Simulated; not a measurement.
# GdHg, a composed functional: a self-consistent calculation at fixed positions

Program: an electronic-structure code (development build), plane waves with its own PAW datasets. The cell is a slab in vacuum. It was generated, and needn't be a real material.

## Input

Lengths are in Å, energies in eV and positions fractional. Keys for the starting density, mixing and convergence are left out.

```yaml
crystal:
  lattice:
    - [3.921812, 0.0, 0.0]
    - [0.036011, 5.468672, 0.0]
    - [0.0, 0.0, 16.377483]
  atoms:
    - { symbol: Gd, position: [0.990228, 0.279627, 0.103768] }
    - { symbol: Hg, position: [0.522902, 0.742569, 0.118924] }
kpoints:
  mp_grid: { grid: [5, 4, 1], shift: [0.0, 0.0, 0.0] }
magnetization:
  spin_polarized: false
scf:
  occupations: { method: gaussian, width: 0.205 }
  lower_state_search: "off"
hamiltonian:
  pseudopotentials: { kind: paw }
  xc: { exchange: { pbe: 0.82, slater: 0.18 }, correlation: pbesol }
basis:
  ecutwfc: 420
```

## Result

- Free energy: -23046.4295 eV per cell, -11523.2148 eV per atom (its zero depends on the PAW datasets)
- Energy extrapolated to zero smearing: -23046.0311 eV per cell
- Valence electrons: 38
- k-points at the start of the run: 11
- Spin: not polarised

Electrons near each atom are the smooth valence density's integral over a sphere (radii in Å: Gd 1.40, Hg 1.40). The spheres may overlap, only waves up to 11 Å⁻¹ are summed, and the values aren't ionic charges.

| Atom | Electrons |
|---|---|
| Gd 1 | 15.77 |
| Hg 2 | 18.54 |

Long-wave Fourier components of the smooth valence density, as the integral over the cell of the density times exp(-iG·r), in electrons:

| h k l | d, Å | Re | Im |
|---|---|---|---|
| 0 0 1 | 16.378 | 28.4 | -24.0 |
| 0 0 2 | 8.189 | 5.74 | -34.5 |
| 0 1 0 | 5.469 | -3.51 | 2.86 |
| 0 0 3 | 5.459 | -16.3 | -27.3 |
| 0 1 1 | 5.187 | 0.23 | 3.35 |
| 0 1 -1 | 5.187 | -5.63 | -0.97 |
| 0 1 2 | 4.548 | 2.33 | 0.90 |
| 0 1 -2 | 4.548 | -3.78 | -5.53 |
| 0 0 4 | 4.094 | -26.6 | -9.09 |
| 1 0 0 | 3.922 | -2.36 | 2.93 |
| 0 1 3 | 3.864 | 1.39 | -1.80 |
| 0 1 -3 | 3.864 | 1.28 | -7.28 |
| 1 0 1 | 3.814 | 0.97 | 4.62 |
| 1 0 -1 | 3.814 | -2.85 | -0.29 |

This state isn't known to be the ground state. Spin polarisation was switched off, and a magnetic state may lie much lower.
